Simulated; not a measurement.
# Nb3Mn3Ge3, PBE: a self-consistent calculation at fixed positions

Program: an electronic-structure code (development build), plane waves with its own PAW datasets. The cell is strained, with displaced atoms. It was generated, and needn't be a real material.

## Input

Lengths are in Å, energies in eV and positions fractional. Keys for the starting density, mixing and convergence are left out.

```yaml
crystal:
  lattice:
    - [6.398649, -0.012912, -0.011863]
    - [-3.210507, 5.478678, 0.002463]
    - [-0.006587, -0.002224, 3.520581]
  atoms:
    - { symbol: Nb, position: [0.587421, 0.006073, 0.489586] }
    - { symbol: Nb, position: [0.43338, 0.435802, 0.447507] }
    - { symbol: Nb, position: [0.963317, 0.559478, 0.513892] }
    - { symbol: Mn, position: [0.230265, 0.963413, 0.066679] }
    - { symbol: Mn, position: [0.753283, 0.767748, 0.003112] }
    - { symbol: Mn, position: [0.015566, 0.269652, 0.020817] }
    - { symbol: Ge, position: [0.349338, 0.673961, 0.041336] }
    - { symbol: Ge, position: [0.65438, 0.323947, 0.011973] }
    - { symbol: Ge, position: [0.008382, 0.999313, 0.55012] }
kpoints:
  mp_grid: { grid: [3, 4, 5], shift: [0.5, 0.0, 0.5] }
magnetization:
  spin_polarized: false
scf:
  occupations: { method: fermi_dirac }
  lower_state_search: "off"
hamiltonian:
  pseudopotentials: { kind: paw }
  xc: pbe
basis:
  ecutwfc: 420
```

## Result

- Free energy: -38239.0052 eV per cell, -4248.7784 eV per atom (its zero depends on the PAW datasets)
- Energy extrapolated to zero smearing: -38238.8712 eV per cell
- Valence electrons: 126
- k-points at the start of the run: 31
- Spin: not polarised

Electrons near each atom are the smooth valence density's integral over a sphere (radii in Å: Nb 1.40, Mn 1.40, Ge 1.40). The spheres may overlap, only waves up to 11 Å⁻¹ are summed, and the values aren't ionic charges.

| Atom | Electrons |
|---|---|
| Nb 1 | 11.64 |
| Nb 2 | 11.65 |
| Nb 3 | 11.56 |
| Mn 4 | 15.10 |
| Mn 5 | 15.20 |
| Mn 6 | 15.01 |
| Ge 7 | 13.94 |
| Ge 8 | 13.89 |
| Ge 9 | 13.80 |

Long-wave Fourier components of the smooth valence density, as its integral over the cell times exp(-iG·r), in electrons:

| h k l | d, Å | Re | Im |
|---|---|---|---|
| 1 -1 0 | 5.534 | 4.98 | 0.12 |
| 1 0 0 | 5.514 | 4.99 | 1.94 |
| 0 1 0 | 5.472 | 5.00 | 2.37 |
| 0 0 1 | 3.521 | 20.5 | -9.12 |
| 2 -1 0 | 3.199 | 11.1 | 4.96 |
| 1 -2 0 | 3.175 | 8.82 | -11.6 |
| 1 1 0 | 3.164 | 12.2 | -9.59 |
| 1 -1 -1 | 2.974 | -3.43 | 0.20 |
| 1 0 -1 | 2.973 | 2.87 | -7.65 |
| 1 -1 1 | 2.967 | -4.47 | 5.15 |
| 0 1 -1 | 2.962 | -3.56 | 0.71 |
| 1 0 1 | 2.962 | -9.61 | 4.31 |
| 0 1 1 | 2.959 | -3.00 | 3.75 |
| 2 -2 0 | 2.767 | 0.49 | 3.44 |

This state isn't known to be the ground state.
